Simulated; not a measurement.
# In5YbRh, PBE: a self-consistent calculation at fixed positions

Program: an electronic-structure code (development build), plane waves with its own PAW datasets. The cell is disordered. It was generated, and needn't be a real material.

## Input

Lengths are in Å, energies in eV and positions fractional. Keys for the starting density, mixing and convergence are left out.

```yaml
crystal:
  lattice:
    - [4.74503, 0.254097, 0.484129]
    - [-0.415418, 5.219919, 1.841788]
    - [-0.083962, 0.27675, 7.264129]
  atoms:
    - { symbol: In, position: [0.893119, 0.407295, 0.951722] }
    - { symbol: Yb, position: [0.062526, 0.125834, 0.651136] }
    - { symbol: Rh, position: [0.594292, 0.462242, 0.437669] }
    - { symbol: In, position: [0.368088, 0.583884, 0.078968] }
    - { symbol: In, position: [0.558058, 0.758086, 0.675292] }
    - { symbol: In, position: [0.402039, 0.035908, 0.284905] }
    - { symbol: In, position: [0.871203, 0.855557, 0.102896] }
kpoints:
  mp_grid: { grid: [4, 4, 3], shift: [0.5, 0.5, 0.5] }
magnetization:
  spin_polarized: false
scf:
  occupations: { method: fermi_dirac }
  lower_state_search: "off"
hamiltonian:
  pseudopotentials: { kind: paw }
  xc: pbe
basis:
  ecutwfc: 420
```

## Result

- Free energy: -48185.9936 eV per cell, -6883.7134 eV per atom (its zero depends on the PAW datasets)
- Energy extrapolated to zero smearing: -48185.8909 eV per cell
- Valence electrons: 106
- k-points at the start of the run: 24
- Spin: not polarised

Electrons near each atom are the smooth valence density's integral over a sphere (radii in Å: In 1.40, Yb 1.40, Rh 1.40). The spheres may overlap, only waves up to 11 Å⁻¹ are summed, and the values aren't ionic charges.

| Atom | Electrons |
|---|---|
| In 1 | 11.55 |
| Yb 2 | 22.02 |
| Rh 3 | 16.08 |
| In 4 | 11.63 |
| In 5 | 11.58 |
| In 6 | 11.48 |
| In 7 | 11.60 |

Long-wave Fourier components of the smooth valence density, as its integral over the cell times exp(-iG·r), in electrons:

| h k l | d, Å | Re | Im |
|---|---|---|---|
| 0 0 1 | 6.729 | -4.62 | 1.98 |
| 0 1 0 | 5.159 | -0.21 | -2.06 |
| 0 1 1 | 5.103 | -0.88 | 18.5 |
| 1 0 0 | 4.755 | -2.83 | 4.12 |
| 1 0 1 | 4.070 | 11.6 | 21.4 |
| 1 0 -1 | 3.720 | 11.8 | -16.6 |
| 1 1 1 | 3.561 | 17.1 | 21.0 |
| 1 -1 0 | 3.543 | 23.4 | 6.53 |
| 0 1 -1 | 3.515 | -14.8 | 6.00 |
| 0 1 2 | 3.462 | -18.0 | -20.7 |
| 1 1 0 | 3.451 | 10.9 | -28.6 |
| 1 -1 -1 | 3.401 | 1.96 | -1.75 |
| 0 0 2 | 3.364 | 3.93 | -21.5 |
| 1 -1 1 | 2.923 | -31.3 | 15.5 |

This state isn't known to be the ground state.
